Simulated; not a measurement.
# Br8S2, r2SCAN: a self-consistent calculation at fixed positions

Program: an electronic-structure code (development build), plane waves with its own PAW datasets. The cell is a known structure type with other elements put in, at an estimated volume. It was generated, and needn't be a real material.

## Input

Lengths are in Å, energies in eV and positions fractional. Keys for the starting density, mixing and convergence are left out.

```yaml
crystal:
  lattice:
    - [-4.398298, 4.398298, 3.927858]
    - [4.398298, -4.398298, 3.927858]
    - [4.398298, 4.398298, -3.927858]
  atoms:
    - { symbol: Br, position: [0.352, 0.795, 0.557] }
    - { symbol: Br, position: [0.795, 0.738, 0.443] }
    - { symbol: Br, position: [0.738, 0.795, 0.943] }
    - { symbol: Br, position: [0.795, 0.352, 0.057] }
    - { symbol: Br, position: [0.648, 0.205, 0.443] }
    - { symbol: Br, position: [0.205, 0.648, 0.943] }
    - { symbol: Br, position: [0.262, 0.205, 0.057] }
    - { symbol: Br, position: [0.205, 0.262, 0.557] }
    - { symbol: S, position: [0.125, 0.875, 0.25] }
    - { symbol: S, position: [0.875, 0.125, 0.75] }
kpoints:
  mp_grid: { grid: [3, 3, 3], shift: [0.5, 0.5, 0.5] }
magnetization:
  spin_polarized: false
scf:
  occupations: { method: gaussian, width: 0.1156 }
  lower_state_search: "off"
hamiltonian:
  pseudopotentials: { kind: paw }
  xc: r2scan
basis:
  ecutwfc: 500
```

## Result

- Free energy: -24149.5164 eV per cell, -2414.9516 eV per atom (its zero depends on the PAW datasets)
- Energy extrapolated to zero smearing: -24149.5107 eV per cell
- Valence electrons: 68
- k-points at the start of the run: 6
- Spin: not polarised

Electrons near each atom are the smooth valence density's integral over a sphere (radii in Å: Br 1.40, S 1.32). The spheres may overlap, only waves up to 11 Å⁻¹ are summed, and the values aren't ionic charges.

| Atom | Electrons |
|---|---|
| Br 1 | 5.83 |
| Br 2 | 5.83 |
| Br 3 | 5.83 |
| Br 4 | 5.83 |
| Br 5 | 5.83 |
| Br 6 | 5.83 |
| Br 7 | 5.83 |
| Br 8 | 5.83 |
| S 9 | 4.65 |
| S 10 | 4.65 |

Long-wave Fourier components of the smooth valence density, as its integral over the cell times exp(-iG·r), in electrons:

| h k l | d, Å | Re | Im |
|---|---|---|---|
| 0 1 0 | 5.859 | 5.22 | 0.00 |
| 0 1 -1 | 5.859 | -5.22 | 0.00 |
| 1 0 0 | 5.859 | 5.22 | 0.00 |
| 1 0 -1 | 5.859 | 5.22 | 0.00 |
| 1 -1 1 | 4.398 | -11.6 | 0.00 |
| 1 -1 -1 | 4.398 | 11.6 | 0.00 |
| 0 1 1 | 3.518 | -3.53 | 0.00 |
| 0 1 -2 | 3.518 | 3.53 | 0.00 |
| 1 0 1 | 3.518 | 3.53 | 0.00 |
| 1 0 -2 | 3.518 | 3.53 | 0.00 |
| 1 -2 0 | 3.518 | 3.53 | 0.00 |
| 1 -2 1 | 3.518 | 3.53 | 0.00 |
| 2 -1 0 | 3.518 | 3.53 | 0.00 |
| 2 -1 -1 | 3.518 | -3.53 | 0.00 |

This state isn't known to be the ground state.
